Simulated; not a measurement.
# SrIn2O6, PBE: a self-consistent calculation at fixed positions

Program: an electronic-structure code (development build), plane waves with its own PAW datasets. The cell is a known structure type with other elements put in, at an estimated volume. It was generated, and needn't be a real material.

## Input

Lengths are in Å, energies in eV and positions fractional. Keys for the starting density, mixing and convergence are left out.

```yaml
crystal:
  lattice:
    - [2.614273, 4.528052, 0.0]
    - [-2.614273, 4.528052, 0.0]
    - [0.0, 0.0, 5.321269]
  atoms:
    - { symbol: Sr, position: [0.0, 0.0, 0.0] }
    - { symbol: In, position: [0.33333, 0.33334, 0.5] }
    - { symbol: In, position: [0.66667, 0.66666, 0.5] }
    - { symbol: O, position: [0.3798, 0.6202, 0.3035] }
    - { symbol: O, position: [0.0, 0.3798, 0.3035] }
    - { symbol: O, position: [0.6202, 0.0, 0.3035] }
    - { symbol: O, position: [0.0, 0.6202, 0.6965] }
    - { symbol: O, position: [0.6202, 0.3798, 0.6965] }
    - { symbol: O, position: [0.3798, 0.0, 0.6965] }
kpoints:
  mp_grid: { grid: [4, 4, 4], shift: [0.0, 0.0, 0.5] }
magnetization:
  spin_polarized: false
scf:
  occupations: { method: gaussian, width: 0.2015 }
  lower_state_search: "off"
hamiltonian:
  pseudopotentials: { kind: paw }
  xc: pbe
basis:
  ecutwfc: 420
```

## Result

- Free energy: -18134.6480 eV per cell, -2014.9609 eV per atom (its zero depends on the PAW datasets)
- Energy extrapolated to zero smearing: -18134.5112 eV per cell
- Valence electrons: 72
- k-points at the start of the run: 10
- Spin: not polarised

Electrons near each atom are the smooth valence density's integral over a sphere (radii in Å: Sr 1.40, In 1.40, O 0.95). The spheres may overlap, only waves up to 11 Å⁻¹ are summed, and the values aren't ionic charges.

| Atom | Electrons |
|---|---|
| Sr 1 | 8.02 |
| In 2 | 12.93 |
| In 3 | 12.93 |
| O 4 | 5.68 |
| O 5 | 5.68 |
| O 6 | 5.68 |
| O 7 | 5.68 |
| O 8 | 5.68 |
| O 9 | 5.68 |

Long-wave Fourier components of the smooth valence density, as its integral over the cell times exp(-iG·r), in electrons:

| h k l | d, Å | Re | Im |
|---|---|---|---|
| 0 0 1 | 5.321 | -24.5 | 0.00 |
| 0 1 0 | 4.528 | -7.88 | 0.00 |
| 1 0 0 | 4.528 | -7.88 | 0.00 |
| 1 1 0 | 4.528 | -7.88 | 0.00 |
| 0 1 1 | 3.449 | 15.1 | 0.00 |
| 0 1 -1 | 3.449 | 15.1 | 0.00 |
| 1 0 1 | 3.449 | 15.1 | 0.00 |
| 1 0 -1 | 3.449 | 15.1 | 0.00 |
| 1 1 1 | 3.449 | 15.1 | 0.00 |
| 1 1 -1 | 3.449 | 15.1 | 0.00 |
| 0 0 2 | 2.661 | -1.71 | 0.00 |
| 1 -1 0 | 2.614 | 5.78 | 0.00 |
| 2 1 0 | 2.614 | 5.78 | 0.00 |
| 1 2 0 | 2.614 | 5.78 | 0.00 |

This state isn't known to be the ground state.
